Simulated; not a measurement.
# Ba2Si2Zn2, PBE: a self-consistent calculation at fixed positions

Program: an electronic-structure code (development build), plane waves with its own PAW datasets. The cell is strained, with displaced atoms. It was generated, and needn't be a real material.

## Input

Lengths are in Å, energies in eV and positions fractional. Keys for the starting density, mixing and convergence are left out.

```yaml
crystal:
  lattice:
    - [2.231989, 3.866385, -0.00193]
    - [-2.241286, 3.871753, 0.006988]
    - [-0.019684, 0.006446, 9.878472]
  atoms:
    - { symbol: Ba, position: [0.997368, 0.988251, 0.001123] }
    - { symbol: Ba, position: [0.002051, 0.003333, 0.498707] }
    - { symbol: Si, position: [0.318182, 0.343498, 0.252715] }
    - { symbol: Si, position: [0.669408, 0.668544, 0.75595] }
    - { symbol: Zn, position: [0.326501, 0.324917, 0.755814] }
    - { symbol: Zn, position: [0.69158, 0.664082, 0.248316] }
kpoints:
  mp_grid: { grid: [5, 5, 2], shift: [0.0, 0.0, 0.5] }
magnetization:
  spin_polarized: false
scf:
  occupations: { method: fermi_dirac }
  lower_state_search: "off"
hamiltonian:
  pseudopotentials: { kind: paw }
  xc: pbe
basis:
  ecutwfc: 420
```

## Result

- Free energy: -19810.9742 eV per cell, -3301.8290 eV per atom (its zero depends on the PAW datasets)
- Energy extrapolated to zero smearing: -19810.9363 eV per cell
- Valence electrons: 52
- k-points at the start of the run: 25
- Spin: not polarised

Electrons near each atom are the smooth valence density's integral over a sphere (radii in Å: Ba 1.40, Si 1.40, Zn 1.40). The spheres may overlap, only waves up to 11 Å⁻¹ are summed, and the values aren't ionic charges.

| Atom | Electrons |
|---|---|
| Ba 1 | 7.35 |
| Ba 2 | 7.36 |
| Si 3 | 3.17 |
| Si 4 | 3.15 |
| Zn 5 | 11.22 |
| Zn 6 | 11.23 |

Long-wave Fourier components of the smooth valence density, as the integral over the cell of the density times exp(-iG·r), in electrons:

| h k l | d, Å | Re | Im |
|---|---|---|---|
| 0 0 1 | 9.878 | 0.62 | -0.14 |
| 0 0 2 | 4.939 | -13.2 | 0.84 |
| 0 1 0 | 3.877 | -1.26 | 0.03 |
| 1 1 0 | 3.869 | -3.48 | 0.54 |
| 1 0 0 | 3.869 | 0.43 | 0.39 |
| 0 1 1 | 3.614 | 13.0 | 0.91 |
| 1 0 -1 | 3.606 | -13.9 | 1.16 |
| 1 1 1 | 3.604 | -12.1 | 0.95 |
| 0 1 -1 | 3.604 | -13.4 | -0.31 |
| 1 1 -1 | 3.601 | 11.5 | 0.41 |
| 1 0 1 | 3.599 | 13.5 | -1.13 |
| 0 0 3 | 3.293 | -1.32 | -0.12 |
| 0 1 2 | 3.056 | 17.1 | 0.16 |
| 1 0 -2 | 3.050 | 14.3 | -0.08 |

This state isn't known to be the ground state.
